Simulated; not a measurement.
# Ba2Ga8Al4, PBE: a self-consistent calculation at fixed positions

Program: an electronic-structure code (development build), plane waves with its own PAW datasets. The cell is a known structure type with other elements put in, then strained and with its atoms displaced. It was generated, and needn't be a real material.

## Input

Lengths are in Å, energies in eV and positions fractional. Keys for the starting density, mixing and convergence are left out.

```yaml
crystal:
  lattice:
    - [7.386391, -0.093543, -0.043749]
    - [-0.093543, 7.572029, 0.076155]
    - [-0.034486, 0.060032, 6.104156]
  atoms:
    - { symbol: Ba, position: [0.245331, 0.258416, 0.984021] }
    - { symbol: Ba, position: [0.746705, 0.752309, 0.996213] }
    - { symbol: Ga, position: [0.922638, 0.070692, 0.7495] }
    - { symbol: Ga, position: [0.408893, 0.92442, 0.745504] }
    - { symbol: Ga, position: [0.599823, 0.42164, 0.764106] }
    - { symbol: Ga, position: [0.08658, 0.582014, 0.750912] }
    - { symbol: Ga, position: [0.916007, 0.430513, 0.261518] }
    - { symbol: Ga, position: [0.405245, 0.594536, 0.245414] }
    - { symbol: Ga, position: [0.574184, 0.083948, 0.246017] }
    - { symbol: Ga, position: [0.063627, 0.930146, 0.251024] }
    - { symbol: Al, position: [0.73866, 0.253423, 0.006359] }
    - { symbol: Al, position: [0.25673, 0.742681, 0.007412] }
    - { symbol: Al, position: [0.762318, 0.229707, 0.509138] }
    - { symbol: Al, position: [0.247486, 0.746191, 0.500462] }
kpoints:
  mp_grid: { grid: [3, 3, 3], shift: [0.5, 0.0, 0.0] }
magnetization:
  spin_polarized: false
scf:
  occupations: { method: fermi_dirac }
  lower_state_search: "off"
hamiltonian:
  pseudopotentials: { kind: paw }
  xc: pbe
basis:
  ecutwfc: 420
```

## Result

- Free energy: -44304.9070 eV per cell, -3164.6362 eV per atom (its zero depends on the PAW datasets)
- Energy extrapolated to zero smearing: -44304.7570 eV per cell
- Valence electrons: 136
- k-points at the start of the run: 14
- Spin: not polarised

Electrons near each atom are the smooth valence density's integral over a sphere (radii in Å: Ba 1.40, Ga 1.40, Al 1.40). The spheres may overlap, only waves up to 11 Å⁻¹ are summed, and the values aren't ionic charges.

| Atom | Electrons |
|---|---|
| Ba 1 | 7.49 |
| Ba 2 | 7.51 |
| Ga 3 | 12.06 |
| Ga 4 | 12.02 |
| Ga 5 | 12.09 |
| Ga 6 | 12.09 |
| Ga 7 | 11.96 |
| Ga 8 | 12.22 |
| Ga 9 | 12.05 |
| Ga 10 | 11.90 |
| Al 11 | 2.50 |
| Al 12 | 2.56 |
| Al 13 | 2.39 |
| Al 14 | 2.43 |

Long-wave Fourier components of the smooth valence density, as its integral over the cell times exp(-iG·r), in electrons:

| h k l | d, Å | Re | Im |
|---|---|---|---|
| 0 1 0 | 7.569 | 0.66 | 1.32 |
| 1 0 0 | 7.384 | 1.84 | -0.03 |
| 0 0 1 | 6.103 | 15.2 | 0.86 |
| 1 -1 0 | 5.353 | -15.5 | -0.33 |
| 1 1 0 | 5.221 | 15.1 | 0.05 |
| 0 1 1 | 4.797 | -0.43 | -0.11 |
| 1 0 -1 | 4.730 | -2.53 | -0.12 |
| 0 1 -1 | 4.706 | -1.78 | -0.27 |
| 1 0 1 | 4.679 | -1.58 | 0.73 |
| 1 -1 -1 | 4.069 | 9.65 | -0.66 |
| 1 -1 1 | 3.981 | 13.3 | 0.42 |
| 1 1 1 | 3.978 | -7.19 | 1.57 |
| 1 1 -1 | 3.956 | -10.1 | 0.56 |
| 0 2 0 | 3.785 | 31.1 | -2.34 |

This state isn't known to be the ground state.
